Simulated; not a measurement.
# Na2Te, r2SCAN: a self-consistent calculation at fixed positions

Program: an electronic-structure code (development build), plane waves with its own PAW datasets. The cell matches entry 1010877 of the Crystallography Open Database, at 1.034 times its volume per atom.

## Input

Lengths are in Å, energies in eV and positions fractional. Keys for the starting density, mixing and convergence are left out.

```yaml
crystal:
  lattice:
    - [0.0, 3.69737, 3.69737]
    - [3.69737, 0.0, 3.69737]
    - [3.69737, 3.69737, 0.0]
  atoms:
    - { symbol: Na, position: [0.25, 0.25, 0.25] }
    - { symbol: Na, position: [0.75, 0.75, 0.75] }
    - { symbol: Te, position: [0.0, 0.0, 0.0] }
kpoints:
  mp_grid: { grid: [4, 4, 4], shift: [0.0, 0.0, 0.0] }
magnetization:
  spin_polarized: false
scf:
  occupations: { method: fermi_dirac }
  lower_state_search: "off"
hamiltonian:
  pseudopotentials: { kind: paw }
  xc: r2scan
basis:
  ecutwfc: 500
```

## Result

- Free energy: -9975.4168 eV per cell, -3325.1389 eV per atom (its zero depends on the PAW datasets)
- Energy extrapolated to zero smearing: -9975.4168 eV per cell
- Valence electrons: 34
- k-points at the start of the run: 8
- Spin: not polarised

Electrons near each atom are the smooth valence density's integral over a sphere (radii in Å: Na 1.40, Te 1.40). The spheres may overlap, only waves up to 11 Å⁻¹ are summed, and the values aren't ionic charges.

| Atom | Electrons |
|---|---|
| Na 1 | 8.21 |
| Na 2 | 8.21 |
| Te 3 | 14.19 |

Long-wave Fourier components of the smooth valence density, as its integral over the cell times exp(-iG·r), in electrons:

| h k l | d, Å | Re | Im |
|---|---|---|---|
| 0 0 1 | 4.269 | 12.2 | 0.00 |
| 0 1 0 | 4.269 | 12.2 | 0.00 |
| 1 0 0 | 4.269 | 12.2 | 0.00 |
| 1 1 1 | 4.269 | 12.2 | 0.00 |
| 0 1 1 | 3.697 | -3.18 | 0.00 |
| 1 0 1 | 3.697 | -3.18 | 0.00 |
| 1 1 0 | 3.697 | -3.18 | 0.00 |
| 0 1 -1 | 2.614 | 20.7 | 0.00 |
| 1 0 -1 | 2.614 | 20.7 | 0.00 |
| 1 1 2 | 2.614 | 20.7 | 0.00 |
| 1 2 1 | 2.614 | 20.7 | 0.00 |
| 1 -1 0 | 2.614 | 20.7 | 0.00 |
| 2 1 1 | 2.614 | 20.7 | 0.00 |
| 0 1 2 | 2.230 | 6.76 | 0.00 |

This state isn't known to be the ground state.
